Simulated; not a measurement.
# Ho4Ni4Ga4, PBE: a self-consistent calculation at fixed positions

Program: an electronic-structure code (development build), plane waves with its own PAW datasets. The cell matches entry 1523099 of the Crystallography Open Database, at 0.997 times its volume per atom.

## Input

Lengths are in Å, energies in eV and positions fractional. Keys for the starting density, mixing and convergence are left out.

```yaml
crystal:
  lattice:
    - [6.803352, 0.0, 0.0]
    - [0.0, 4.270199, 0.0]
    - [0.0, 0.0, 7.309782]
  atoms:
    - { symbol: Ho, position: [0.023, 0.25, 0.195] }
    - { symbol: Ho, position: [0.477, 0.75, 0.695] }
    - { symbol: Ho, position: [0.523, 0.25, 0.305] }
    - { symbol: Ho, position: [0.977, 0.75, 0.805] }
    - { symbol: Ni, position: [0.798, 0.25, 0.589] }
    - { symbol: Ni, position: [0.702, 0.75, 0.089] }
    - { symbol: Ni, position: [0.298, 0.25, 0.911] }
    - { symbol: Ni, position: [0.202, 0.75, 0.411] }
    - { symbol: Ga, position: [0.19, 0.25, 0.573] }
    - { symbol: Ga, position: [0.31, 0.75, 0.073] }
    - { symbol: Ga, position: [0.69, 0.25, 0.927] }
    - { symbol: Ga, position: [0.81, 0.75, 0.427] }
kpoints:
  mp_grid: { grid: [3, 4, 3], shift: [0.5, 0.0, 0.0] }
magnetization:
  spin_polarized: false
scf:
  occupations: { method: fermi_dirac }
  lower_state_search: "off"
hamiltonian:
  pseudopotentials: { kind: paw }
  xc: pbe
basis:
  ecutwfc: 420
```

## Result

- Free energy: -83765.7566 eV per cell, -6980.4797 eV per atom (its zero depends on the PAW datasets)
- Energy extrapolated to zero smearing: -83764.4096 eV per cell
- Valence electrons: 208
- k-points at the start of the run: 12
- Spin: not polarised

Electrons near each atom are the smooth valence density's integral over a sphere (radii in Å: Ho 1.40, Ni 1.38, Ga 1.40). The spheres may overlap, only waves up to 11 Å⁻¹ are summed, and the values aren't ionic charges.

| Atom | Electrons |
|---|---|
| Ho 1 | 19.02 |
| Ho 2 | 19.02 |
| Ho 3 | 19.02 |
| Ho 4 | 19.02 |
| Ni 5 | 17.74 |
| Ni 6 | 17.74 |
| Ni 7 | 17.74 |
| Ni 8 | 17.74 |
| Ga 9 | 12.29 |
| Ga 10 | 12.29 |
| Ga 11 | 12.29 |
| Ga 12 | 12.29 |

Long-wave Fourier components of the smooth valence density, as its integral over the cell times exp(-iG·r), in electrons:

| h k l | d, Å | Re | Im |
|---|---|---|---|
| 1 0 1 | 4.980 | -7.65 | 0.00 |
| 1 0 -1 | 4.980 | -7.65 | 0.00 |
| 0 1 1 | 3.687 | -8.46 | 0.00 |
| 0 1 -1 | 3.687 | 8.46 | 0.00 |
| 0 0 2 | 3.655 | 3.14 | 0.00 |
| 2 0 0 | 3.402 | -19.7 | 0.00 |
| 1 1 1 | 3.242 | -16.9 | 0.00 |
| 1 1 -1 | 3.242 | -16.9 | 0.00 |
| 1 -1 1 | 3.242 | 16.9 | 0.00 |
| 1 -1 -1 | 3.242 | 16.9 | 0.00 |
| 1 0 2 | 3.220 | 15.3 | 0.00 |
| 1 0 -2 | 3.220 | -15.3 | 0.00 |
| 2 0 1 | 3.084 | -20.3 | 0.00 |
| 2 0 -1 | 3.084 | 20.3 | 0.00 |

This state isn't known to be the ground state.
